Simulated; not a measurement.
# Nd4Cl4Zn4, r2SCAN: a self-consistent calculation at fixed positions

Program: an electronic-structure code (development build), plane waves with its own PAW datasets. The cell is a known structure type with other elements put in, at an estimated volume. It was generated, and needn't be a real material.

## Input

Lengths are in Å, energies in eV and positions fractional. Keys for the starting density, mixing and convergence are left out.

```yaml
crystal:
  lattice:
    - [4.19590552, 0.0, 0.0]
    - [0.0, 4.19590552, 0.0]
    - [0.0, 0.0, 14.02050466]
  atoms:
    - { symbol: Nd, position: [0.25, 0.25, 0.08779], spin: 3.0 }
    - { symbol: Nd, position: [0.25, 0.25, 0.58779], spin: -3.0 }
    - { symbol: Nd, position: [0.75, 0.75, 0.41221], spin: 3.0 }
    - { symbol: Nd, position: [0.75, 0.75, 0.91221], spin: -3.0 }
    - { symbol: Cl, position: [0.25, 0.25, 0.314955] }
    - { symbol: Cl, position: [0.25, 0.25, 0.814955] }
    - { symbol: Cl, position: [0.75, 0.75, 0.185045] }
    - { symbol: Cl, position: [0.75, 0.75, 0.685045] }
    - { symbol: Zn, position: [0.75, 0.25, 0.0] }
    - { symbol: Zn, position: [0.75, 0.25, 0.5] }
    - { symbol: Zn, position: [0.25, 0.75, 0.0] }
    - { symbol: Zn, position: [0.25, 0.75, 0.5] }
kpoints:
  mp_grid: { grid: [4, 4, 2], shift: [0.5, 0.5, 0.5] }
magnetization:
  spin_polarized: true
scf:
  occupations: { method: gaussian, width: 0.0414 }
hamiltonian:
  pseudopotentials: { kind: paw }
  xc: r2scan
basis:
  ecutwfc: 500
```

## Result

- Free energy: -47016.4783 eV per cell, -3918.0399 eV per atom (its zero depends on the PAW datasets)
- Energy extrapolated to zero smearing: -47016.4712 eV per cell
- Valence electrons: 132
- k-points at the start of the run: 16 (the crystal's symmetry wasn't imposed)
- Spin: collinear
- Total spin moment of the cell: about 0.0 μB

Electrons near each atom are the smooth valence density's integral over a sphere (radii in Å: Nd 1.40, Cl 1.28, Zn 1.40). The spheres may overlap, only waves up to 11 Å⁻¹ are summed, and the values aren't ionic charges. The spin moments are the program's own, from other spheres that don't overlap.

| Atom | Electrons | Spin moment, μB |
|---|---|---|
| Nd 1 | 11.97 | 3.05 |
| Nd 2 | 11.97 | -3.05 |
| Nd 3 | 11.97 | 3.05 |
| Nd 4 | 11.97 | -3.05 |
| Cl 5 | 6.19 | -0.02 |
| Cl 6 | 6.19 | 0.03 |
| Cl 7 | 6.19 | -0.02 |
| Cl 8 | 6.19 | 0.03 |
| Zn 9 | 12.17 | 0.01 |
| Zn 10 | 12.17 | -0.01 |
| Zn 11 | 12.17 | -0.01 |
| Zn 12 | 12.17 | 0.01 |

Long-wave Fourier components of the smooth valence density, as its integral over the cell times exp(-iG·r), in electrons:

| h k l | d, Å | Re | Im |
|---|---|---|---|
| 0 0 2 | 7.010 | 49.1 | 0.00 |
| 0 1 2 | 3.600 | -15.8 | 0.00 |
| 0 1 -2 | 3.600 | 15.8 | 0.00 |
| 1 0 2 | 3.600 | -15.8 | 0.00 |
| 1 0 -2 | 3.600 | 15.8 | 0.00 |
| 0 0 4 | 3.505 | 17.9 | 0.00 |
| 1 1 0 | 2.967 | -6.26 | 0.00 |
| 1 -1 0 | 2.967 | 6.26 | 0.00 |
| 1 1 2 | 2.732 | 29.7 | 0.00 |
| 1 1 -2 | 2.732 | 29.7 | 0.00 |
| 1 -1 2 | 2.732 | -29.7 | 0.00 |
| 1 -1 -2 | 2.732 | -29.7 | 0.00 |
| 0 1 4 | 2.690 | -30.2 | 0.00 |
| 0 1 -4 | 2.690 | 30.2 | 0.00 |

A later search on this cell and these settings reached a state 2.3 meV per atom lower, so the state above isn't the ground state. An open f shell has many self-consistent states, and a run often ends in a higher one.
